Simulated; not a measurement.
# Am2P2, r2SCAN +U: a self-consistent calculation at fixed positions

Program: an electronic-structure code (development build), plane waves with its own PAW datasets. The cell is a known structure type with other elements put in, at an estimated volume. It was generated, and needn't be a real material.

## Input

Lengths are in Å, energies in eV and positions fractional. Keys for the starting density, mixing and convergence are left out.

```yaml
crystal:
  lattice:
    - [2.90533371, 2.90533371, 0.0]
    - [-2.90533371, 2.90533371, 0.0]
    - [0.0, 0.0, 5.81066742]
  atoms:
    - { symbol: Am, position: [0.0, 0.0, 0.0], spin: 6.0 }
    - { symbol: Am, position: [0.5, 0.5, 0.5], spin: 6.0 }
    - { symbol: P, position: [0.0, 0.0, 0.5] }
    - { symbol: P, position: [0.5, 0.5, 0.0] }
kpoints:
  mp_grid: { grid: [5, 5, 3], shift: [0.5, 0.5, 0.5] }
magnetization:
  spin_polarized: true
scf:
  occupations: { method: fermi_dirac, width: 0.0105 }
hamiltonian:
  pseudopotentials: { kind: paw }
  xc: r2scan
  hubbard:
    projectors: all-electron-ortho-atomic
    sites: [{ species: Am, l: f, u_eff: 5.46 }]
basis:
  ecutwfc: 500
```

## Result

- Free energy: -32764.2499 eV per cell, -8191.0625 eV per atom (its zero depends on the PAW datasets)
- Energy extrapolated to zero smearing: -32764.2499 eV per cell
- Valence electrons: 44
- k-points at the start of the run: 38 (the crystal's symmetry wasn't imposed)
- Spin: collinear
- Total spin moment of the cell: about 12.0 μB

Electrons near each atom are the smooth valence density's integral over a sphere (radii in Å: Am 1.40, P 1.39). The spheres may overlap, only waves up to 11 Å⁻¹ are summed, and the values aren't ionic charges. The spin moments are the program's own, from other spheres that don't overlap.

| Atom | Electrons | Spin moment, μB |
|---|---|---|
| Am 1 | 14.22 | 5.84 |
| Am 2 | 14.22 | 5.84 |
| P 3 | 4.68 | -0.16 |
| P 4 | 4.68 | -0.16 |

Long-wave Fourier components of the smooth valence density, as the integral over the cell of the density times exp(-iG·r), in electrons:

| h k l | d, Å | Re | Im |
|---|---|---|---|
| 0 1 1 | 3.355 | 14.5 | 0.00 |
| 0 1 -1 | 3.355 | 14.5 | 0.00 |
| 1 0 1 | 3.355 | 14.5 | 0.00 |
| 1 0 -1 | 3.355 | 14.5 | 0.00 |
| 0 0 2 | 2.905 | 19.9 | 0.00 |
| 1 1 0 | 2.905 | 19.9 | 0.00 |
| 1 -1 0 | 2.905 | 19.9 | 0.00 |
| 0 2 0 | 2.054 | 10.4 | 0.00 |
| 1 1 2 | 2.054 | 10.5 | 0.00 |
| 1 1 -2 | 2.054 | 10.5 | 0.00 |
| 1 -1 2 | 2.054 | 10.5 | 0.00 |
| 1 -1 -2 | 2.054 | 10.5 | 0.00 |
| 2 0 0 | 2.054 | 10.5 | 0.00 |
| 2 0 1 | 1.937 | 0.08 | 0.00 |

This state isn't known to be the ground state. An open f shell has many self-consistent states, and a run often ends in a higher one.
